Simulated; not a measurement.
# BaCoO3, PBE: a self-consistent calculation at fixed positions

Program: an electronic-structure code (development build), plane waves with its own PAW datasets. The cell is a known structure type with other elements put in, at an estimated volume. It was generated, and needn't be a real material.

## Input

Lengths are in Å, energies in eV and positions fractional. Keys for the starting density, mixing and convergence are left out.

```yaml
crystal:
  lattice:
    - [3.99281931, 0.0, 0.0]
    - [0.0, 3.99281931, 0.0]
    - [0.0, 0.0, 3.99281931]
  atoms:
    - { symbol: Ba, position: [0.5, 0.5, 0.5] }
    - { symbol: Co, position: [0.0, 0.0, 0.0] }
    - { symbol: O, position: [0.0, 0.5, 0.0] }
    - { symbol: O, position: [0.5, 0.0, 0.0] }
    - { symbol: O, position: [0.0, 0.0, 0.5] }
kpoints:
  mp_grid: { grid: [5, 5, 5], shift: [0.0, 0.0, 0.0] }
magnetization:
  spin_polarized: false
scf:
  occupations: { method: fermi_dirac }
  lower_state_search: "off"
hamiltonian:
  pseudopotentials: { kind: paw }
  xc: pbe
basis:
  ecutwfc: 420
```

## Result

- Free energy: -12778.3029 eV per cell, -2555.6606 eV per atom (its zero depends on the PAW datasets)
- Energy extrapolated to zero smearing: -12778.1620 eV per cell
- Valence electrons: 45
- k-points at the start of the run: 10
- Spin: not polarised

Electrons near each atom are the smooth valence density's integral over a sphere (radii in Å: Ba 1.40, Co 1.39, O 0.95). The spheres may overlap, only waves up to 11 Å⁻¹ are summed, and the values aren't ionic charges.

| Atom | Electrons |
|---|---|
| Ba 1 | 7.42 |
| Co 2 | 16.96 |
| O 3 | 5.58 |
| O 4 | 5.58 |
| O 5 | 5.58 |

Long-wave Fourier components of the smooth valence density, as the integral over the cell of the density times exp(-iG·r), in electrons:

| h k l | d, Å | Re | Im |
|---|---|---|---|
| 0 0 1 | 3.993 | 13.8 | 0.00 |
| 0 1 0 | 3.993 | 13.8 | 0.00 |
| 1 0 0 | 3.993 | 13.8 | 0.00 |
| 0 1 1 | 2.823 | 10.7 | 0.00 |
| 0 1 -1 | 2.823 | 10.7 | 0.00 |
| 1 0 1 | 2.823 | 10.7 | 0.00 |
| 1 0 -1 | 2.823 | 10.7 | 0.00 |
| 1 1 0 | 2.823 | 10.7 | 0.00 |
| 1 -1 0 | 2.823 | 10.7 | 0.00 |
| 1 1 1 | 2.305 | -1.85 | 0.00 |
| 1 1 -1 | 2.305 | -1.85 | 0.00 |
| 1 -1 1 | 2.305 | -1.85 | 0.00 |
| 1 -1 -1 | 2.305 | -1.85 | 0.00 |
| 0 0 2 | 1.996 | 19.3 | 0.00 |

This state isn't known to be the ground state. Spin polarisation was switched off, and a magnetic state may lie much lower.
